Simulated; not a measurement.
# S7Ba4Cd4, PBE: a self-consistent calculation at fixed positions

Program: an electronic-structure code (development build), plane waves with its own PAW datasets. The cell is a crystal's, with a point defect. It was generated, and needn't be a real material.

## Input

Lengths are in Å, energies in eV and positions fractional. Keys for the starting density, mixing and convergence are left out.

```yaml
crystal:
  lattice:
    - [7.108607, 0.106774, 0.027525]
    - [0.061132, 4.221768, -0.078837]
    - [0.052639, -0.263336, 13.637002]
  atoms:
    - { symbol: S, position: [0.101745, 0.790037, 0.775215] }
    - { symbol: S, position: [0.870174, 0.241483, 0.241464] }
    - { symbol: S, position: [0.60698, 0.793676, 0.736942] }
    - { symbol: Ba, position: [0.112272, 0.743067, 0.352456] }
    - { symbol: Ba, position: [0.350957, 0.286789, 0.843279] }
    - { symbol: Ba, position: [0.659725, 0.685992, 0.148084] }
    - { symbol: Ba, position: [0.853473, 0.238964, 0.635166] }
    - { symbol: S, position: [0.280809, 0.73329, 0.034424] }
    - { symbol: S, position: [0.231482, 0.225354, 0.524832] }
    - { symbol: S, position: [0.777987, 0.710813, 0.44703] }
    - { symbol: S, position: [0.730328, 0.234176, 0.977478] }
    - { symbol: Cd, position: [0.131154, 0.218771, 0.095267] }
    - { symbol: Cd, position: [0.394679, 0.716077, 0.587693] }
    - { symbol: Cd, position: [0.67617, 0.295258, 0.393296] }
    - { symbol: Cd, position: [0.883599, 0.757575, 0.881918] }
kpoints:
  mp_grid: { grid: [3, 4, 2], shift: [0.0, 0.0, 0.5] }
magnetization:
  spin_polarized: false
scf:
  occupations: { method: fermi_dirac }
  lower_state_search: "off"
hamiltonian:
  pseudopotentials: { kind: paw }
  xc: pbe
basis:
  ecutwfc: 420
```

## Result

- Free energy: -63145.1271 eV per cell, -4209.6751 eV per atom (its zero depends on the PAW datasets)
- Energy extrapolated to zero smearing: -63145.0826 eV per cell
- Valence electrons: 162
- k-points at the start of the run: 12
- Spin: not polarised

Electrons near each atom are the smooth valence density's integral over a sphere (radii in Å: S 1.32, Ba 1.40, Cd 1.40). The spheres may overlap, only waves up to 11 Å⁻¹ are summed, and the values aren't ionic charges.

| Atom | Electrons |
|---|---|
| S 1 | 5.62 |
| S 2 | 5.47 |
| S 3 | 5.37 |
| Ba 4 | 7.42 |
| Ba 5 | 7.41 |
| Ba 6 | 7.43 |
| Ba 7 | 7.38 |
| S 8 | 5.34 |
| S 9 | 5.31 |
| S 10 | 5.77 |
| S 11 | 5.27 |
| Cd 12 | 18.72 |
| Cd 13 | 18.68 |
| Cd 14 | 19.17 |
| Cd 15 | 18.93 |

Long-wave Fourier components of the smooth valence density, as its integral over the cell times exp(-iG·r), in electrons:

| h k l | d, Å | Re | Im |
|---|---|---|---|
| 0 0 1 | 13.629 | -1.47 | 4.40 |
| 1 0 0 | 7.106 | 8.84 | 9.41 |
| 0 0 2 | 6.815 | 15.6 | 3.32 |
| 1 0 1 | 6.323 | 31.4 | -11.4 |
| 1 0 -1 | 6.279 | 19.0 | -0.63 |
| 1 0 2 | 4.940 | -38.6 | 0.97 |
| 1 0 -2 | 4.898 | 28.4 | -16.6 |
| 0 0 3 | 4.543 | -6.66 | -7.54 |
| 0 1 0 | 4.218 | -5.33 | 3.94 |
| 0 1 -1 | 4.074 | 36.6 | -5.08 |
| 0 1 1 | 3.987 | -21.1 | 1.46 |
| 1 0 3 | 3.843 | -6.04 | 1.03 |
| 1 0 -3 | 3.813 | -6.36 | 8.28 |
| 1 1 0 | 3.675 | 11.7 | -9.46 |

This state isn't known to be the ground state.
